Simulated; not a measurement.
# In3As4Ca2, r2SCAN: a self-consistent calculation at fixed positions

Program: an electronic-structure code (development build), plane waves with its own PAW datasets. The cell is a crystal's, with a point defect. It was generated, and needn't be a real material.

## Input

Lengths are in Å, energies in eV and positions fractional. Keys for the starting density, mixing and convergence are left out.

```yaml
crystal:
  lattice:
    - [4.031766, -0.104288, -0.082818]
    - [-2.106199, 3.575021, 0.051257]
    - [-0.353898, 0.048593, 17.766701]
  atoms:
    - { symbol: In, position: [0.332019, 0.701213, 0.191336] }
    - { symbol: In, position: [0.604843, 0.321242, 0.652549] }
    - { symbol: In, position: [0.691772, 0.328141, 0.818889] }
    - { symbol: As, position: [0.327951, 0.678285, 0.594104] }
    - { symbol: As, position: [0.635546, 0.263598, 0.111333] }
    - { symbol: As, position: [0.313337, 0.604444, 0.898733] }
    - { symbol: As, position: [0.652639, 0.35639, 0.409186] }
    - { symbol: Ca, position: [0.966058, 0.965859, 0.998329] }
    - { symbol: Ca, position: [0.927358, 0.91839, 0.49823] }
kpoints:
  mp_grid: { grid: [5, 5, 1], shift: [0.0, 0.5, 0.5] }
magnetization:
  spin_polarized: false
scf:
  occupations: { method: fermi_dirac, width: 0.1263 }
  lower_state_search: "off"
hamiltonian:
  pseudopotentials: { kind: paw }
  xc: r2scan
basis:
  ecutwfc: 500
```

## Result

- Free energy: -39939.7487 eV per cell, -4437.7499 eV per atom (its zero depends on the PAW datasets)
- Energy extrapolated to zero smearing: -39939.6153 eV per cell
- Valence electrons: 119
- k-points at the start of the run: 13
- Spin: not polarised

Electrons near each atom are the smooth valence density's integral over a sphere (radii in Å: In 1.40, As 1.40, Ca 1.40). The spheres may overlap, only waves up to 11 Å⁻¹ are summed, and the values aren't ionic charges.

| Atom | Electrons |
|---|---|
| In 1 | 11.39 |
| In 2 | 11.59 |
| In 3 | 11.43 |
| As 4 | 14.38 |
| As 5 | 14.18 |
| As 6 | 14.25 |
| As 7 | 13.83 |
| Ca 8 | 8.45 |
| Ca 9 | 8.65 |

Long-wave Fourier components of the smooth valence density, as its integral over the cell times exp(-iG·r), in electrons:

| h k l | d, Å | Re | Im |
|---|---|---|---|
| 0 0 1 | 17.756 | 1.07 | 9.60 |
| 0 0 2 | 8.878 | 15.4 | -10.4 |
| 0 0 3 | 5.918 | -16.4 | 5.67 |
| 0 0 4 | 4.439 | -32.3 | 10.4 |
| 1 -1 0 | 3.574 | -21.1 | -7.80 |
| 0 0 5 | 3.551 | 14.3 | -8.51 |
| 1 -1 -1 | 3.530 | 0.31 | 8.61 |
| 0 1 0 | 3.519 | -20.2 | -5.62 |
| 1 -1 1 | 3.479 | -7.22 | 8.77 |
| 0 1 1 | 3.455 | 1.38 | -9.52 |
| 0 1 -1 | 3.450 | 2.91 | 6.20 |
| 1 0 0 | 3.420 | -25.1 | 7.11 |
| 1 0 -1 | 3.378 | -1.34 | -3.31 |
| 1 -1 -2 | 3.360 | 13.7 | -6.67 |

This state isn't known to be the ground state.
